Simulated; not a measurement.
# C2H4, a composed functional: a self-consistent calculation at fixed positions

Program: an electronic-structure code (development build), plane waves with its own PAW datasets. The system is an isolated atom, molecule or cluster in a periodic box.

## Input

Lengths are in Å, energies in eV and positions fractional. Keys for the starting density, mixing and convergence are left out.

```yaml
crystal:
  lattice:
    - [8.453279, 0.0, 0.0]
    - [0.0, 10.278625, 0.0]
    - [0.0, 0.0, 10.07037]
  atoms:
    - { symbol: C, position: [0.529479244, 0.438657933, 0.514819637] }
    - { symbol: C, position: [0.478397847, 0.550863382, 0.478202178] }
    - { symbol: H, position: [0.56046399, 0.361480301, 0.455424822] }
    - { symbol: H, position: [0.536403158, 0.428885963, 0.631044314] }
    - { symbol: H, position: [0.478954756, 0.576409519, 0.368955686] }
    - { symbol: H, position: [0.43953601, 0.638519699, 0.524720034] }
kpoints:
  mp_grid: { grid: [1, 1, 1], shift: [0.0, 0.0, 0.0] }
magnetization:
  spin_polarized: false
scf:
  occupations: { method: fixed }
  lower_state_search: "off"
hamiltonian:
  pseudopotentials: { kind: paw }
  xc: { exchange: r2scan, correlation: pbe }
basis:
  ecutwfc: 500
```

## Result

- Free energy: -567.0497 eV per cell, -94.5083 eV per atom (its zero depends on the PAW datasets)
- Valence electrons: 12
- k-points at the start of the run: 1
- Spin: not polarised

Electrons near each atom are the smooth valence density's integral over a sphere (radii in Å: C 1.06, H 0.66). The spheres may overlap, only waves up to 11 Å⁻¹ are summed, and the values aren't ionic charges.

| Atom | Electrons |
|---|---|
| C 1 | 4.66 |
| C 2 | 4.66 |
| H 3 | 0.95 |
| H 4 | 0.78 |
| H 5 | 0.84 |
| H 6 | 0.90 |

Long-wave Fourier components of the smooth valence density, as its integral over the cell times exp(-iG·r), in electrons:

| h k l | d, Å | Re | Im |
|---|---|---|---|
| 0 1 0 | 10.279 | -10.2 | -0.21 |
| 0 0 1 | 10.070 | -10.8 | -0.27 |
| 1 0 0 | 8.453 | -10.9 | 0.27 |
| 0 1 1 | 7.193 | 9.75 | 0.43 |
| 0 1 -1 | 7.193 | 8.55 | -0.03 |
| 1 1 0 | 6.529 | 10.3 | -0.04 |
| 1 -1 0 | 6.529 | 8.31 | -0.40 |
| 1 0 1 | 6.475 | 9.60 | 0.04 |
| 1 0 -1 | 6.475 | 10.1 | -0.49 |
| 1 1 1 | 5.478 | -9.58 | -0.20 |
| 1 1 -1 | 5.478 | -8.91 | 0.24 |
| 1 -1 1 | 5.478 | -6.66 | 0.14 |
| 1 -1 -1 | 5.478 | -8.26 | 0.58 |
| 0 2 0 | 5.139 | 5.94 | 0.30 |

This state isn't known to be the ground state.
